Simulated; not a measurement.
# AuLi2Sb, r2SCANh: a self-consistent calculation at fixed positions

Program: an electronic-structure code (development build), plane waves with its own PAW datasets. The cell matches entry 1510216 of the Crystallography Open Database, at 0.978 times its volume per atom.

## Input

Lengths are in Å, energies in eV and positions fractional. Keys for the starting density, mixing and convergence are left out.

```yaml
crystal:
  lattice:
    - [0.0, 3.197545, 3.197545]
    - [3.197545, 0.0, 3.197545]
    - [3.197545, 3.197545, 0.0]
  atoms:
    - { symbol: Au, position: [0.75, 0.75, 0.75] }
    - { symbol: Li, position: [0.5, 0.5, 0.5] }
    - { symbol: Sb, position: [0.0, 0.0, 0.0] }
    - { symbol: Li, position: [0.25, 0.25, 0.25] }
kpoints:
  mp_grid: { grid: [3, 3, 3], shift: [0, 0, 0] }
magnetization:
  spin_polarized: false
scf:
  occupations: { method: fermi_dirac, width: 0.0106 }
hamiltonian:
  pseudopotentials: { kind: paw }
  xc: r2scanh
basis:
  ecutwfc: 500
```

## Result

The hybrid ran on the mesh above. Its free energy and density were then corrected to a 5×5×5 mesh, by adding the change that an r2SCAN run showed between the two meshes.

- Free energy: -20073.8821 eV per cell, -5018.4705 eV per atom (its zero depends on the PAW datasets)
- Valence electrons: 40
- k-points at the start of the run: 4
- Spin: not polarised

Electrons near each atom are the smooth valence density's integral over a sphere (radii in Å: Au 1.40, Li 1.40, Sb 1.40). The spheres may overlap, only waves up to 11 Å⁻¹ are summed, and the values aren't ionic charges.

| Atom | Electrons |
|---|---|
| Au 1 | 18.00 |
| Li 2 | 2.75 |
| Sb 3 | 13.32 |
| Li 4 | 2.78 |

Long-wave Fourier components of the smooth valence density, as its integral over the cell times exp(-iG·r), in electrons:

| h k l | d, Å | Re | Im |
|---|---|---|---|
| 0 0 1 | 3.692 | 8.33 | 11.7 |
| 0 1 0 | 3.692 | 8.33 | 11.7 |
| 1 0 0 | 3.692 | 8.33 | 11.7 |
| 1 1 1 | 3.692 | 8.33 | -11.7 |
| 0 1 1 | 3.197 | -3.00 | 0.00 |
| 1 0 1 | 3.197 | -3.00 | 0.00 |
| 1 1 0 | 3.197 | -3.00 | 0.00 |
| 0 1 -1 | 2.261 | 18.3 | 0.00 |
| 1 0 -1 | 2.261 | 18.3 | 0.00 |
| 1 1 2 | 2.261 | 18.3 | 0.00 |
| 1 2 1 | 2.261 | 18.3 | 0.00 |
| 1 -1 0 | 2.261 | 18.3 | 0.00 |
| 2 1 1 | 2.261 | 18.3 | 0.00 |
| 0 1 2 | 1.928 | 4.10 | -5.11 |

This state isn't known to be the ground state.
